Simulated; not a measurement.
# Rb2I6Pt, a composed functional: a self-consistent calculation at fixed positions

Program: an electronic-structure code (development build), plane waves with its own PAW datasets. The cell is a slab in vacuum. It was generated, and needn't be a real material.

## Input

Lengths are in Å, energies in eV and positions fractional. Keys for the starting density, mixing and convergence are left out.

```yaml
crystal:
  lattice:
    - [8.011399, 0.0, 0.0]
    - [4.074158, 6.693856, 0.0]
    - [0.0, 0.0, 20.45069375]
  atoms:
    - { symbol: Rb, position: [0.5021, 0.499565, 0.56838748] }
    - { symbol: Rb, position: [0.841115, 0.786635, 0.41829177] }
    - { symbol: I, position: [0.512027, 0.973805, 0.57682209] }
    - { symbol: I, position: [0.847621, 0.327202, 0.41563382] }
    - { symbol: I, position: [0.327369, 0.328697, 0.42058276] }
    - { symbol: I, position: [0.986713, 0.04164, 0.56986739] }
    - { symbol: I, position: [0.00024, 0.504307, 0.58436618] }
    - { symbol: I, position: [0.348636, 0.835369, 0.41917321] }
    - { symbol: Pt, position: [0.170112, 0.172678, 0.49522773] }
kpoints:
  mp_grid: { grid: [3, 3, 1], shift: [0.0, 0.5, 0.0] }
magnetization:
  spin_polarized: false
scf:
  occupations: { method: fermi_dirac }
  lower_state_search: "off"
hamiltonian:
  pseudopotentials: { kind: paw }
  xc: { exchange: { slater: 0.8, pbe: 0.2 }, correlation: pbe }
efield:
  axis: 3
  dipole_correction: true
  amplitude: 0.268
basis:
  ecutwfc: 420
```

## Result

- Free energy: -62577.2500 eV per cell, -6953.0278 eV per atom (its zero depends on the PAW datasets)
- Energy extrapolated to zero smearing: -62577.2232 eV per cell
- Valence electrons: 138
- k-points at the start of the run: 5
- Spin: not polarised

Electrons near each atom are the smooth valence density's integral over a sphere (radii in Å: Rb 1.40, I 1.40, Pt 1.40). The spheres may overlap, only waves up to 11 Å⁻¹ are summed, and the values aren't ionic charges.

| Atom | Electrons |
|---|---|
| Rb 1 | 7.42 |
| Rb 2 | 7.42 |
| I 3 | 15.00 |
| I 4 | 15.03 |
| I 5 | 15.08 |
| I 6 | 15.05 |
| I 7 | 14.99 |
| I 8 | 15.03 |
| Pt 9 | 16.82 |

Long-wave Fourier components of the smooth valence density, as the integral over the cell of the density times exp(-iG·r), in electrons:

| h k l | d, Å | Re | Im |
|---|---|---|---|
| 0 0 1 | 20.451 | -122 | -2.55 |
| 0 0 2 | 10.225 | 79.4 | 3.55 |
| 1 1 0 | 6.905 | -17.5 | -26.8 |
| 1 0 0 | 6.843 | 12.4 | -18.9 |
| 0 0 3 | 6.817 | -25.4 | -2.34 |
| 0 1 0 | 6.694 | 9.76 | -21.9 |
| 1 1 1 | 6.543 | 11.8 | 19.8 |
| 1 1 -1 | 6.543 | 19.3 | 29.5 |
| 1 0 1 | 6.490 | -16.0 | 23.2 |
| 1 0 -1 | 6.490 | -6.77 | 13.1 |
| 0 1 1 | 6.362 | -13.3 | 25.2 |
| 0 1 -1 | 6.362 | -6.51 | 16.0 |
| 1 1 2 | 5.723 | -4.44 | -11.5 |
| 1 1 -2 | 5.723 | -16.8 | -26.7 |

This state isn't known to be the ground state.
